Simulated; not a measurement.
# Se2Cr4, PBE: a self-consistent calculation at fixed positions

Program: an electronic-structure code (development build), plane waves with its own PAW datasets. The cell is a known structure type with other elements put in, at an estimated volume. It was generated, and needn't be a real material.

## Input

Lengths are in Å, energies in eV and positions fractional. Keys for the starting density, mixing and convergence are left out.

```yaml
crystal:
  lattice:
    - [0.0, 3.890839, 3.890839]
    - [3.890839, 0.0, 3.890839]
    - [3.890839, 3.890839, 0.0]
  atoms:
    - { symbol: Se, position: [0.0, 0.0, 0.0] }
    - { symbol: Se, position: [0.25, 0.25, 0.25] }
    - { symbol: Cr, position: [0.625, 0.625, 0.625] }
    - { symbol: Cr, position: [0.125, 0.625, 0.625] }
    - { symbol: Cr, position: [0.625, 0.625, 0.125] }
    - { symbol: Cr, position: [0.625, 0.125, 0.625] }
kpoints:
  mp_grid: { grid: [4, 4, 4], shift: [0.0, 0.0, 0.0] }
magnetization:
  spin_polarized: false
scf:
  occupations: { method: fermi_dirac }
  lower_state_search: "off"
hamiltonian:
  pseudopotentials: { kind: paw }
  xc: pbe
basis:
  ecutwfc: 420
```

## Result

- Free energy: -24441.8737 eV per cell, -4073.6456 eV per atom (its zero depends on the PAW datasets)
- Energy extrapolated to zero smearing: -24441.6919 eV per cell
- Valence electrons: 88
- k-points at the start of the run: 8
- Spin: not polarised

Electrons near each atom are the smooth valence density's integral over a sphere (radii in Å: Se 1.40, Cr 1.40). The spheres may overlap, only waves up to 11 Å⁻¹ are summed, and the values aren't ionic charges.

| Atom | Electrons |
|---|---|
| Se 1 | 14.65 |
| Se 2 | 14.65 |
| Cr 3 | 12.99 |
| Cr 4 | 12.99 |
| Cr 5 | 12.99 |
| Cr 6 | 12.99 |

Long-wave Fourier components of the smooth valence density, as its integral over the cell times exp(-iG·r), in electrons:

| h k l | d, Å | Re | Im |
|---|---|---|---|
| 0 0 1 | 4.493 | -3.05 | 3.05 |
| 0 1 0 | 4.493 | -3.05 | 3.05 |
| 1 0 0 | 4.493 | -3.05 | 3.05 |
| 1 1 1 | 4.493 | -3.05 | -3.05 |
| 0 1 -1 | 2.751 | 20.6 | 0.00 |
| 1 0 -1 | 2.751 | 20.6 | 0.00 |
| 1 1 2 | 2.751 | 20.6 | 0.00 |
| 1 2 1 | 2.751 | 20.6 | 0.00 |
| 1 -1 0 | 2.751 | 20.6 | 0.00 |
| 2 1 1 | 2.751 | 20.6 | 0.00 |
| 0 1 2 | 2.346 | 19.8 | 19.8 |
| 0 2 1 | 2.346 | 19.8 | 19.8 |
| 1 0 2 | 2.346 | 19.8 | 19.8 |
| 1 1 -1 | 2.346 | 19.8 | -19.8 |

This state isn't known to be the ground state.
